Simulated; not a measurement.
# W2Sb2O8, a composed functional: a self-consistent calculation at fixed positions

Program: an electronic-structure code (development build), plane waves with its own PAW datasets. The cell is a known structure type with other elements put in, at an estimated volume. It was generated, and needn't be a real material.

## Input

Lengths are in Å, energies in eV and positions fractional. Keys for the starting density, mixing and convergence are left out.

```yaml
crystal:
  lattice:
    - [0.0, 6.08671011, 0.0]
    - [5.7641451, -3.04335506, 0.0]
    - [2.0538093, 0.0, -4.7914376]
  atoms:
    - { symbol: W, position: [0.1868, 0.0, 0.75] }
    - { symbol: W, position: [0.8132, 0.0, 0.25] }
    - { symbol: Sb, position: [0.5, 0.5, 0.0] }
    - { symbol: Sb, position: [0.0, 0.5, 0.5] }
    - { symbol: O, position: [0.1884, 0.1932, 0.9709] }
    - { symbol: O, position: [0.9952, 0.8068, 0.5291] }
    - { symbol: O, position: [0.8116, 0.8068, 0.0291] }
    - { symbol: O, position: [0.0048, 0.1932, 0.4709] }
    - { symbol: O, position: [0.4811, 0.2302, 0.5277] }
    - { symbol: O, position: [0.2509, 0.7698, 0.9723] }
    - { symbol: O, position: [0.5189, 0.7698, 0.4723] }
    - { symbol: O, position: [0.7491, 0.2302, 0.0277] }
kpoints:
  mp_grid: { grid: [4, 4, 4], shift: [0.0, 0.5, 0.0] }
magnetization:
  spin_polarized: false
scf:
  occupations: { method: fermi_dirac }
  lower_state_search: "off"
hamiltonian:
  pseudopotentials: { kind: paw }
  xc: { exchange: { slater: 0.83, b88: 0.17 }, correlation: pbe }
basis:
  ecutwfc: 420
```

## Result

- Free energy: -37254.6586 eV per cell, -3104.5549 eV per atom (its zero depends on the PAW datasets)
- Energy extrapolated to zero smearing: -37254.5611 eV per cell
- Valence electrons: 106
- k-points at the start of the run: 22
- Spin: not polarised

Electrons near each atom are the smooth valence density's integral over a sphere (radii in Å: W 1.40, Sb 1.40, O 0.95). The spheres may overlap, only waves up to 11 Å⁻¹ are summed, and the values aren't ionic charges.

| Atom | Electrons |
|---|---|
| W 1 | 13.66 |
| W 2 | 13.66 |
| Sb 3 | 12.96 |
| Sb 4 | 12.96 |
| O 5 | 5.71 |
| O 6 | 5.71 |
| O 7 | 5.71 |
| O 8 | 5.71 |
| O 9 | 5.67 |
| O 10 | 5.67 |
| O 11 | 5.67 |
| O 12 | 5.67 |

Long-wave Fourier components of the smooth valence density, as its integral over the cell times exp(-iG·r), in electrons:

| h k l | d, Å | Re | Im |
|---|---|---|---|
| 0 1 0 | 5.298 | 7.82 | 0.00 |
| 1 0 0 | 5.278 | 12.5 | 0.00 |
| 1 -1 0 | 5.278 | 12.5 | 0.00 |
| 1 0 1 | 3.955 | 3.05 | 0.00 |
| 1 -1 -1 | 3.955 | -3.05 | 0.00 |
| 1 -1 1 | 3.245 | 32.8 | 0.00 |
| 1 0 -1 | 3.245 | -32.8 | 0.00 |
| 1 1 1 | 3.099 | 31.4 | 0.00 |
| 1 -2 -1 | 3.099 | -31.4 | 0.00 |
| 1 1 0 | 3.055 | 8.50 | 0.00 |
| 1 -2 0 | 3.055 | 8.50 | 0.00 |
| 2 -1 0 | 3.043 | -22.8 | 0.00 |
| 0 2 0 | 2.649 | 0.50 | 0.00 |
| 2 0 0 | 2.639 | 9.19 | 0.00 |

This state isn't known to be the ground state.
